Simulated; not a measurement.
# Br8Sb2, a composed functional: a self-consistent calculation at fixed positions

Program: an electronic-structure code (development build), plane waves with its own PAW datasets. The cell is a known structure type with other elements put in, at an estimated volume. It was generated, and needn't be a real material.

## Input

Lengths are in Å, energies in eV and positions fractional. Keys for the starting density, mixing and convergence are left out.

```yaml
crystal:
  lattice:
    - [-4.425113, 4.425113, 3.951805]
    - [4.425113, -4.425113, 3.951805]
    - [4.425113, 4.425113, -3.951805]
  atoms:
    - { symbol: Br, position: [0.352, 0.795, 0.557] }
    - { symbol: Br, position: [0.795, 0.738, 0.443] }
    - { symbol: Br, position: [0.738, 0.795, 0.943] }
    - { symbol: Br, position: [0.795, 0.352, 0.057] }
    - { symbol: Br, position: [0.648, 0.205, 0.443] }
    - { symbol: Br, position: [0.205, 0.648, 0.943] }
    - { symbol: Br, position: [0.262, 0.205, 0.057] }
    - { symbol: Br, position: [0.205, 0.262, 0.557] }
    - { symbol: Sb, position: [0.125, 0.875, 0.25] }
    - { symbol: Sb, position: [0.875, 0.125, 0.75] }
kpoints:
  mp_grid: { grid: [3, 3, 3], shift: [0.0, 0.0, 0.0] }
magnetization:
  spin_polarized: false
scf:
  occupations: { method: fermi_dirac, width: 0.0869 }
  lower_state_search: "off"
hamiltonian:
  pseudopotentials: { kind: paw }
  xc: { exchange: { pbe: 0.78, slater: 0.22 }, correlation: lda }
basis:
  ecutwfc: 420
```

## Result

- Free energy: -35352.9180 eV per cell, -3535.2918 eV per atom (its zero depends on the PAW datasets)
- Energy extrapolated to zero smearing: -35352.7819 eV per cell
- Valence electrons: 86
- k-points at the start of the run: 6
- Spin: not polarised

Electrons near each atom are the smooth valence density's integral over a sphere (radii in Å: Br 1.40, Sb 1.40). The spheres may overlap, only waves up to 11 Å⁻¹ are summed, and the values aren't ionic charges.

| Atom | Electrons |
|---|---|
| Br 1 | 5.99 |
| Br 2 | 5.99 |
| Br 3 | 5.99 |
| Br 4 | 5.99 |
| Br 5 | 5.99 |
| Br 6 | 5.99 |
| Br 7 | 5.99 |
| Br 8 | 5.99 |
| Sb 9 | 12.74 |
| Sb 10 | 12.74 |

Long-wave Fourier components of the smooth valence density, as its integral over the cell times exp(-iG·r), in electrons:

| h k l | d, Å | Re | Im |
|---|---|---|---|
| 0 1 0 | 5.895 | 16.3 | 0.00 |
| 0 1 -1 | 5.895 | -16.3 | 0.00 |
| 1 0 0 | 5.895 | 16.3 | 0.00 |
| 1 0 -1 | 5.895 | 16.3 | 0.00 |
| 1 -1 1 | 4.425 | -26.4 | 0.00 |
| 1 -1 -1 | 4.425 | 26.4 | 0.00 |
| 0 1 1 | 3.539 | 5.89 | 0.00 |
| 0 1 -2 | 3.539 | -5.89 | 0.00 |
| 1 0 1 | 3.539 | -5.89 | 0.00 |
| 1 0 -2 | 3.539 | -5.89 | 0.00 |
| 1 -2 0 | 3.539 | -5.89 | 0.00 |
| 1 -2 1 | 3.539 | -5.89 | 0.00 |
| 2 -1 0 | 3.539 | -5.89 | 0.00 |
| 2 -1 -1 | 3.539 | 5.89 | 0.00 |

This state isn't known to be the ground state.
